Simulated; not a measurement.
# As4Se6, r2SCAN: a self-consistent calculation at fixed positions

Program: an electronic-structure code (development build), plane waves with its own PAW datasets. The cell is a slab in vacuum. It was generated, and needn't be a real material.

## Input

Lengths are in Å, energies in eV and positions fractional. Keys for the starting density, mixing and convergence are left out.

```yaml
crystal:
  lattice:
    - [3.796984, 0.0, 0.0]
    - [-1.866693, 6.686827, 0.0]
    - [0.0, 0.0, 25.30719749]
  atoms:
    - { symbol: As, position: [0.235947, 0.501246, 0.59462852] }
    - { symbol: As, position: [0.793728, 0.594749, 0.33587283] }
    - { symbol: As, position: [0.625558, 0.287527, 0.48635765] }
    - { symbol: As, position: [0.386595, 0.804904, 0.44666817] }
    - { symbol: Se, position: [0.052934, 0.143252, 0.54737614] }
    - { symbol: Se, position: [0.980018, 0.964033, 0.38640031] }
    - { symbol: Se, position: [0.811053, 0.632995, 0.52484273] }
    - { symbol: Se, position: [0.230169, 0.467743, 0.40647235] }
    - { symbol: Se, position: [0.413108, 0.859634, 0.63646959] }
    - { symbol: Se, position: [0.652599, 0.364719, 0.66412717] }
kpoints:
  mp_grid: { grid: [5, 3, 1], shift: [0.5, 0.0, 0.0] }
magnetization:
  spin_polarized: false
scf:
  occupations: { method: fermi_dirac }
  lower_state_search: "off"
hamiltonian:
  pseudopotentials: { kind: paw }
  xc: r2scan
efield:
  axis: 3
  dipole_correction: true
  amplitude: 0.124
basis:
  ecutwfc: 500
```

## Result

- Free energy: -52323.8182 eV per cell, -5232.3818 eV per atom (its zero depends on the PAW datasets)
- Energy extrapolated to zero smearing: -52323.6770 eV per cell
- Valence electrons: 156
- k-points at the start of the run: 8
- Spin: not polarised

Electrons near each atom are the smooth valence density's integral over a sphere (radii in Å: As 1.40, Se 1.40). The spheres may overlap, only waves up to 11 Å⁻¹ are summed, and the values aren't ionic charges.

| Atom | Electrons |
|---|---|
| As 1 | 13.79 |
| As 2 | 13.61 |
| As 3 | 13.84 |
| As 4 | 13.77 |
| Se 5 | 14.85 |
| Se 6 | 14.84 |
| Se 7 | 14.96 |
| Se 8 | 14.91 |
| Se 9 | 14.65 |
| Se 10 | 14.70 |

Long-wave Fourier components of the smooth valence density, as its integral over the cell times exp(-iG·r), in electrons:

| h k l | d, Å | Re | Im |
|---|---|---|---|
| 0 0 1 | 25.307 | -124 | 2.98 |
| 0 0 2 | 12.654 | 50.6 | -2.05 |
| 0 0 3 | 8.436 | 11.8 | -2.45 |
| 0 1 0 | 6.687 | -24.4 | 7.41 |
| 0 1 1 | 6.465 | 29.1 | -5.13 |
| 0 1 -1 | 6.465 | 4.21 | -3.78 |
| 0 0 4 | 6.327 | -30.2 | 5.73 |
| 0 1 2 | 5.912 | -15.3 | 0.22 |
| 0 1 -2 | 5.912 | 12.7 | -5.77 |
| 0 1 3 | 5.240 | -1.13 | 4.11 |
| 0 1 -3 | 5.240 | -12.5 | 16.3 |
| 0 0 5 | 5.061 | 11.6 | -2.93 |
| 0 1 4 | 4.596 | 3.14 | -6.54 |
| 0 1 -4 | 4.596 | 0.88 | -20.6 |

This state isn't known to be the ground state.
